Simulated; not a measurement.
# In3H, PBE: a self-consistent calculation at fixed positions

Program: an electronic-structure code (development build), plane waves with its own PAW datasets. The cell is a known structure type with other elements put in, at an estimated volume. It was generated, and needn't be a real material.

## Input

Lengths are in Å, energies in eV and positions fractional. Keys for the starting density, mixing and convergence are left out.

```yaml
crystal:
  lattice:
    - [4.345176, 0.0, 0.0]
    - [0.0, 4.345176, 0.0]
    - [0.0, 0.0, 4.345176]
  atoms:
    - { symbol: In, position: [0.0, 0.5, 0.5] }
    - { symbol: In, position: [0.5, 0.0, 0.5] }
    - { symbol: In, position: [0.5, 0.5, 0.0] }
    - { symbol: H, position: [0.0, 0.0, 0.0] }
kpoints:
  mp_grid: { grid: [4, 4, 4], shift: [0.5, 0.5, 0.5] }
magnetization:
  spin_polarized: false
scf:
  occupations: { method: fermi_dirac }
  lower_state_search: "off"
hamiltonian:
  pseudopotentials: { kind: paw }
  xc: pbe
basis:
  ecutwfc: 420
```

## Result

- Free energy: -16807.7017 eV per cell, -4201.9254 eV per atom (its zero depends on the PAW datasets)
- Energy extrapolated to zero smearing: -16807.6717 eV per cell
- Valence electrons: 40
- k-points at the start of the run: 4
- Spin: not polarised

Electrons near each atom are the smooth valence density's integral over a sphere (radii in Å: In 1.40, H 0.66). The spheres may overlap, only waves up to 11 Å⁻¹ are summed, and the values aren't ionic charges.

| Atom | Electrons |
|---|---|
| In 1 | 11.45 |
| In 2 | 11.45 |
| In 3 | 11.45 |
| H 4 | 0.50 |

Long-wave Fourier components of the smooth valence density, as its integral over the cell times exp(-iG·r), in electrons:

| h k l | d, Å | Re | Im |
|---|---|---|---|
| 0 0 1 | 4.345 | -8.87 | 0.00 |
| 0 1 0 | 4.345 | -8.87 | 0.00 |
| 1 0 0 | 4.345 | -8.87 | 0.00 |
| 0 1 1 | 3.072 | -6.93 | 0.00 |
| 0 1 -1 | 3.072 | -6.93 | 0.00 |
| 1 0 1 | 3.072 | -6.93 | 0.00 |
| 1 0 -1 | 3.072 | -6.93 | 0.00 |
| 1 1 0 | 3.072 | -6.93 | 0.00 |
| 1 -1 0 | 3.072 | -6.93 | 0.00 |
| 1 1 1 | 2.509 | 19.5 | 0.00 |
| 1 1 -1 | 2.509 | 19.5 | 0.00 |
| 1 -1 1 | 2.509 | 19.5 | 0.00 |
| 1 -1 -1 | 2.509 | 19.5 | 0.00 |
| 0 0 2 | 2.173 | 16.3 | 0.00 |

This state isn't known to be the ground state.
